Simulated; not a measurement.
# WSr2O6Co, a composed functional: a self-consistent calculation at fixed positions

Program: an electronic-structure code (development build), plane waves with its own PAW datasets. The cell is a slab in vacuum. It was generated, and needn't be a real material.

## Input

Lengths are in Å, energies in eV and positions fractional. Keys for the starting density, mixing and convergence are left out.

```yaml
crystal:
  lattice:
    - [5.531309, 0.0, 0.0]
    - [2.803271, 4.82839, 0.0]
    - [0.0, 0.0, 13.794341]
  atoms:
    - { symbol: W, position: [0.227302, 0.192527, 0.217789] }
    - { symbol: Sr, position: [0.564219, 0.537151, 0.301403] }
    - { symbol: Sr, position: [0.891074, 0.836491, 0.118705] }
    - { symbol: O, position: [0.042334, 0.548477, 0.290526] }
    - { symbol: O, position: [0.576072, 0.028929, 0.299595] }
    - { symbol: O, position: [0.346982, 0.916553, 0.124482] }
    - { symbol: O, position: [0.867796, 0.364572, 0.130905] }
    - { symbol: O, position: [0.35516, 0.342248, 0.122061] }
    - { symbol: O, position: [0.076645, 0.003527, 0.298646] }
    - { symbol: Co, position: [0.55936, 0.584881, 0.03878] }
kpoints:
  mp_grid: { grid: [4, 4, 1], shift: [0.0, 0.5, 0.0] }
magnetization:
  spin_polarized: false
scf:
  occupations: { method: fermi_dirac }
  lower_state_search: "off"
hamiltonian:
  pseudopotentials: { kind: paw }
  xc: { exchange: { b88: 0.15, slater: 0.85 }, correlation: lyp }
basis:
  ecutwfc: 420
```

## Result

- Free energy: -25292.5838 eV per cell, -2529.2584 eV per atom (its zero depends on the PAW datasets)
- Energy extrapolated to zero smearing: -25292.3602 eV per cell
- Valence electrons: 87
- k-points at the start of the run: 8
- Spin: not polarised

Electrons near each atom are the smooth valence density's integral over a sphere (radii in Å: W 1.40, Sr 1.40, O 0.95, Co 1.39). The spheres may overlap, only waves up to 11 Å⁻¹ are summed, and the values aren't ionic charges.

| Atom | Electrons |
|---|---|
| W 1 | 13.28 |
| Sr 2 | 7.96 |
| Sr 3 | 7.99 |
| O 4 | 5.54 |
| O 5 | 5.50 |
| O 6 | 5.68 |
| O 7 | 5.57 |
| O 8 | 5.62 |
| O 9 | 5.52 |
| Co 10 | 16.27 |

Long-wave Fourier components of the smooth valence density, as its integral over the cell times exp(-iG·r), in electrons:

| h k l | d, Å | Re | Im |
|---|---|---|---|
| 0 0 1 | 13.794 | 30.2 | -62.6 |
| 0 0 2 | 6.897 | -17.7 | -23.2 |
| 0 1 0 | 4.828 | -8.42 | -0.07 |
| 1 1 0 | 4.816 | -1.31 | -15.8 |
| 1 0 0 | 4.784 | -10.7 | -3.96 |
| 0 0 3 | 4.598 | 7.40 | -3.94 |
| 0 1 1 | 4.557 | -15.9 | 4.32 |
| 0 1 -1 | 4.557 | -4.61 | 5.27 |
| 1 1 1 | 4.547 | -2.94 | -3.83 |
| 1 1 -1 | 4.547 | 11.7 | -17.8 |
| 1 0 1 | 4.519 | -18.2 | 3.20 |
| 1 0 -1 | 4.519 | -3.12 | 1.42 |
| 0 1 2 | 3.955 | -13.9 | 16.1 |
| 0 1 -2 | 3.955 | -11.1 | 9.78 |

This state isn't known to be the ground state.
